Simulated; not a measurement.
# BH3, PBE: a self-consistent calculation at fixed positions

Program: an electronic-structure code (development build), plane waves with its own PAW datasets. The system is an isolated atom, molecule or cluster in a periodic box.

## Input

Lengths are in Å, energies in eV and positions fractional. Keys for the starting density, mixing and convergence are left out.

```yaml
crystal:
  lattice:
    - [12.218172, 0.0, 0.0]
    - [0.0, 12.104428, 0.0]
    - [0.0, 0.0, 12.390931]
  atoms:
    - { symbol: B, position: [0.49115058, 0.484781713, 0.48943174] }
    - { symbol: H, position: [0.481749518, 0.442602461, 0.567631385] }
    - { symbol: H, position: [0.43848208, 0.557397539, 0.456331574] }
    - { symbol: H, position: [0.56151792, 0.445431675, 0.432368615] }
kpoints:
  mp_grid: { grid: [1, 1, 1], shift: [0.0, 0.0, 0.0] }
magnetization:
  spin_polarized: false
scf:
  occupations: { method: fixed }
  lower_state_search: "off"
hamiltonian:
  pseudopotentials: { kind: paw }
  xc: pbe
basis:
  ecutwfc: 420
```

## Result

- Free energy: -202.3741 eV per cell, -50.5935 eV per atom (its zero depends on the PAW datasets)
- Valence electrons: 6
- k-points at the start of the run: 1
- Spin: not polarised

Electrons near each atom are the smooth valence density's integral over a sphere (radii in Å: B 1.15, H 0.66). The spheres may overlap, only waves up to 11 Å⁻¹ are summed, and the values aren't ionic charges.

| Atom | Electrons |
|---|---|
| B 1 | 3.25 |
| H 2 | 0.87 |
| H 3 | 0.81 |
| H 4 | 0.78 |

Long-wave Fourier components of the smooth valence density, as its integral over the cell times exp(-iG·r), in electrons:

| h k l | d, Å | Re | Im |
|---|---|---|---|
| 0 0 1 | 12.391 | -5.55 | -0.46 |
| 1 0 0 | 12.218 | -5.62 | -0.27 |
| 0 1 0 | 12.104 | -5.58 | -0.60 |
| 1 0 1 | 8.700 | 5.33 | 0.67 |
| 1 0 -1 | 8.700 | 5.09 | -0.14 |
| 0 1 1 | 8.659 | 5.27 | 0.97 |
| 0 1 -1 | 8.659 | 5.07 | 0.10 |
| 1 1 0 | 8.599 | 5.47 | 0.83 |
| 1 -1 0 | 8.599 | 5.00 | -0.33 |
| 1 1 1 | 7.064 | -5.28 | -1.25 |
| 1 1 -1 | 7.064 | -4.86 | -0.29 |
| 1 -1 1 | 7.064 | -4.64 | -0.01 |
| 1 -1 -1 | 7.064 | -4.63 | 0.55 |
| 0 0 2 | 6.196 | 4.38 | 0.81 |

This state isn't known to be the ground state.
